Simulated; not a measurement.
# S2GdK, a composed functional: a self-consistent calculation at fixed positions

Program: an electronic-structure code (development build), plane waves with its own PAW datasets. The cell is a slab in vacuum. It was generated, and needn't be a real material.

## Input

Lengths are in Å, energies in eV and positions fractional. Keys for the starting density, mixing and convergence are left out.

```yaml
crystal:
  lattice:
    - [4.078284, 0.0, 0.0]
    - [0.230898, 7.642338, 0.0]
    - [0.0, 0.0, 11.339642]
  atoms:
    - { symbol: S, position: [0.831318, 0.608809, 0.2159] }
    - { symbol: S, position: [0.353393, 0.197182, 0.234474] }
    - { symbol: Gd, position: [0.373268, 0.475672, 0.082756] }
    - { symbol: K, position: [0.876603, 0.965001, 0.065076] }
kpoints:
  mp_grid: { grid: [5, 3, 1], shift: [0.5, 0.0, 0.0] }
magnetization:
  spin_polarized: false
scf:
  occupations: { method: fermi_dirac, width: 0.0158 }
  lower_state_search: "off"
hamiltonian:
  pseudopotentials: { kind: paw }
  xc: { exchange: { b88: 0.24, rpw86: 0.76 }, correlation: vwn5 }
basis:
  ecutwfc: 420
```

## Result

- Free energy: -12893.5964 eV per cell, -3223.3991 eV per atom (its zero depends on the PAW datasets)
- Energy extrapolated to zero smearing: -12893.5899 eV per cell
- Valence electrons: 39
- k-points at the start of the run: 8
- Spin: not polarised

Electrons near each atom are the smooth valence density's integral over a sphere (radii in Å: S 1.32, Gd 1.40, K 1.40). The spheres may overlap, only waves up to 11 Å⁻¹ are summed, and the values aren't ionic charges.

| Atom | Electrons |
|---|---|
| S 1 | 5.23 |
| S 2 | 5.08 |
| Gd 3 | 15.84 |
| K 4 | 7.82 |

Long-wave Fourier components of the smooth valence density, as its integral over the cell times exp(-iG·r), in electrons:

| h k l | d, Å | Re | Im |
|---|---|---|---|
| 0 0 1 | 11.340 | 24.0 | -23.6 |
| 0 1 0 | 7.642 | -10.6 | -2.44 |
| 0 1 1 | 6.337 | -9.35 | 6.58 |
| 0 1 -1 | 6.337 | -4.97 | -7.17 |
| 0 0 2 | 5.670 | 3.15 | -21.4 |
| 0 1 2 | 4.553 | -1.19 | 9.58 |
| 0 1 -2 | 4.553 | -0.32 | -6.66 |
| 1 0 0 | 4.076 | -5.00 | -4.51 |
| 1 0 1 | 3.836 | -5.94 | -0.32 |
| 1 0 -1 | 3.836 | -0.91 | -6.54 |
| 0 2 0 | 3.821 | 15.2 | 0.31 |
| 0 0 3 | 3.780 | -1.25 | -12.1 |
| 1 1 0 | 3.643 | 3.54 | 14.6 |
| 0 2 1 | 3.621 | 12.1 | -1.47 |

A later search on this cell and these settings reached a state 13 meV per atom lower, so the state above isn't the ground state.
